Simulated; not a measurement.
# Mo6Bi2, a composed functional: a self-consistent calculation at fixed positions

Program: an electronic-structure code (development build), plane waves with its own PAW datasets. The cell is a known structure type with other elements put in, then strained and with its atoms displaced. It was generated, and needn't be a real material.

## Input

Lengths are in Å, energies in eV and positions fractional. Keys for the starting density, mixing and convergence are left out.

```yaml
crystal:
  lattice:
    - [5.516757, -0.008111, 0.046389]
    - [-0.008111, 5.290689, -0.053763]
    - [0.046389, -0.053763, 5.340439]
  atoms:
    - { symbol: Mo, position: [0.256933, 0.001442, 0.502606] }
    - { symbol: Mo, position: [0.513074, 0.750052, 0.994071] }
    - { symbol: Mo, position: [0.754687, 0.007767, 0.484821] }
    - { symbol: Mo, position: [0.495939, 0.246963, 0.991687] }
    - { symbol: Mo, position: [0.011577, 0.494049, 0.739307] }
    - { symbol: Mo, position: [0.000727, 0.501495, 0.248889] }
    - { symbol: Bi, position: [0.995339, 0.005803, 0.000587] }
    - { symbol: Bi, position: [0.505654, 0.504689, 0.49987] }
kpoints:
  mp_grid: { grid: [3, 4, 4], shift: [0.0, 0.0, 0.5] }
magnetization:
  spin_polarized: false
scf:
  occupations: { method: fermi_dirac }
  lower_state_search: "off"
hamiltonian:
  pseudopotentials: { kind: paw }
  xc: { exchange: r2scan, correlation: pbe }
basis:
  ecutwfc: 500
```

## Result

- Free energy: -54614.9382 eV per cell, -6826.8673 eV per atom (its zero depends on the PAW datasets)
- Energy extrapolated to zero smearing: -54614.8325 eV per cell
- Valence electrons: 114
- k-points at the start of the run: 24
- Spin: not polarised

Electrons near each atom are the smooth valence density's integral over a sphere (radii in Å: Mo 1.40, Bi 1.40). The spheres may overlap, only waves up to 11 Å⁻¹ are summed, and the values aren't ionic charges.

| Atom | Electrons |
|---|---|
| Mo 1 | 12.45 |
| Mo 2 | 12.52 |
| Mo 3 | 12.47 |
| Mo 4 | 12.51 |
| Mo 5 | 12.50 |
| Mo 6 | 12.50 |
| Bi 7 | 13.02 |
| Bi 8 | 13.02 |

Long-wave Fourier components of the smooth valence density, as its integral over the cell times exp(-iG·r), in electrons:

| h k l | d, Å | Re | Im |
|---|---|---|---|
| 1 0 0 | 5.516 | -0.15 | 0.55 |
| 0 0 1 | 5.339 | -0.66 | 0.04 |
| 0 1 0 | 5.290 | 0.22 | -1.06 |
| 1 0 1 | 3.869 | 1.86 | -0.41 |
| 1 -1 0 | 3.823 | 0.91 | 1.57 |
| 1 1 0 | 3.813 | -0.44 | -0.23 |
| 1 0 -1 | 3.804 | -1.57 | 1.52 |
| 0 1 -1 | 3.796 | 0.82 | 0.68 |
| 0 1 1 | 3.720 | 1.88 | -0.78 |
| 1 -1 1 | 3.148 | 1.73 | 0.61 |
| 1 1 -1 | 3.107 | -1.31 | 0.64 |
| 1 1 1 | 3.099 | -0.11 | 0.39 |
| 1 -1 -1 | 3.070 | 1.49 | 0.46 |
| 2 0 0 | 2.758 | 28.3 | -0.94 |

This state isn't known to be the ground state.
